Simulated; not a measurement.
# Pt4Ge4, PBE with spin-orbit coupling: a self-consistent calculation at fixed positions

Program: an electronic-structure code (development build), plane waves with its own PAW datasets. The cell is strained, with displaced atoms. It was generated, and needn't be a real material.

## Input

Lengths are in Å, energies in eV and positions fractional. Keys for the starting density, mixing and convergence are left out.

```yaml
crystal:
  lattice:
    - [5.957245, 0.127138, 0.022856]
    - [0.082187, 3.675359, -0.018468]
    - [0.024315, -0.030392, 6.41738]
  atoms:
    - { symbol: Pt, position: [0.999977, 0.260289, 0.188769] }
    - { symbol: Pt, position: [0.487638, 0.709813, 0.696777] }
    - { symbol: Pt, position: [0.495785, 0.239078, 0.322247] }
    - { symbol: Pt, position: [0.988868, 0.773792, 0.822027] }
    - { symbol: Ge, position: [0.168464, 0.262067, 0.582749] }
    - { symbol: Ge, position: [0.311661, 0.777893, 0.051219] }
    - { symbol: Ge, position: [0.68673, 0.254409, 0.913876] }
    - { symbol: Ge, position: [0.793524, 0.744928, 0.399334] }
kpoints:
  mp_grid: { grid: [3, 5, 3], shift: [0.5, 0.0, 0.5] }
magnetization:
  noncollinear: true
  spin_orbit: true
scf:
  occupations: { method: fermi_dirac }
hamiltonian:
  pseudopotentials: { kind: paw_fr }
  xc: pbe
basis:
  ecutwfc: 420
```

## Result

- Free energy: -67413.8056 eV per cell, -8426.7257 eV per atom (its zero depends on the PAW datasets)
- Energy extrapolated to zero smearing: -67413.7695 eV per cell
- Valence electrons: 128
- k-points at the start of the run: 23
- Spin: spinor wavefunctions, with every site's spin moment under 0.01 μB

Electrons near each atom are the smooth valence density's integral over a sphere (radii in Å: Pt 1.40, Ge 1.40). The spheres may overlap, only waves up to 11 Å⁻¹ are summed, and the values aren't ionic charges.

| Atom | Electrons |
|---|---|
| Pt 1 | 17.01 |
| Pt 2 | 17.07 |
| Pt 3 | 16.96 |
| Pt 4 | 17.07 |
| Ge 5 | 12.98 |
| Ge 6 | 13.06 |
| Ge 7 | 13.07 |
| Ge 8 | 13.02 |

Long-wave Fourier components of the smooth valence density, as its integral over the cell times exp(-iG·r), in electrons:

| h k l | d, Å | Re | Im |
|---|---|---|---|
| 0 0 1 | 6.417 | 2.38 | 1.60 |
| 1 0 0 | 5.953 | -0.04 | 0.55 |
| 1 0 1 | 4.382 | 9.35 | -1.28 |
| 1 0 -1 | 4.347 | 4.35 | 0.69 |
| 0 1 0 | 3.673 | -0.82 | -0.62 |
| 0 0 2 | 3.208 | -10.8 | 6.75 |
| 0 1 -1 | 3.201 | 25.9 | 5.52 |
| 1 1 0 | 3.189 | 1.86 | -2.97 |
| 0 1 1 | 3.174 | -18.9 | 1.34 |
| 1 -1 0 | 3.066 | 2.12 | 0.59 |
| 2 0 0 | 2.976 | 16.1 | 0.38 |
| 1 1 -1 | 2.861 | 29.5 | -9.48 |
| 1 1 1 | 2.850 | 28.6 | 7.69 |
| 1 0 2 | 2.834 | -29.8 | -7.37 |

This state isn't known to be the ground state.
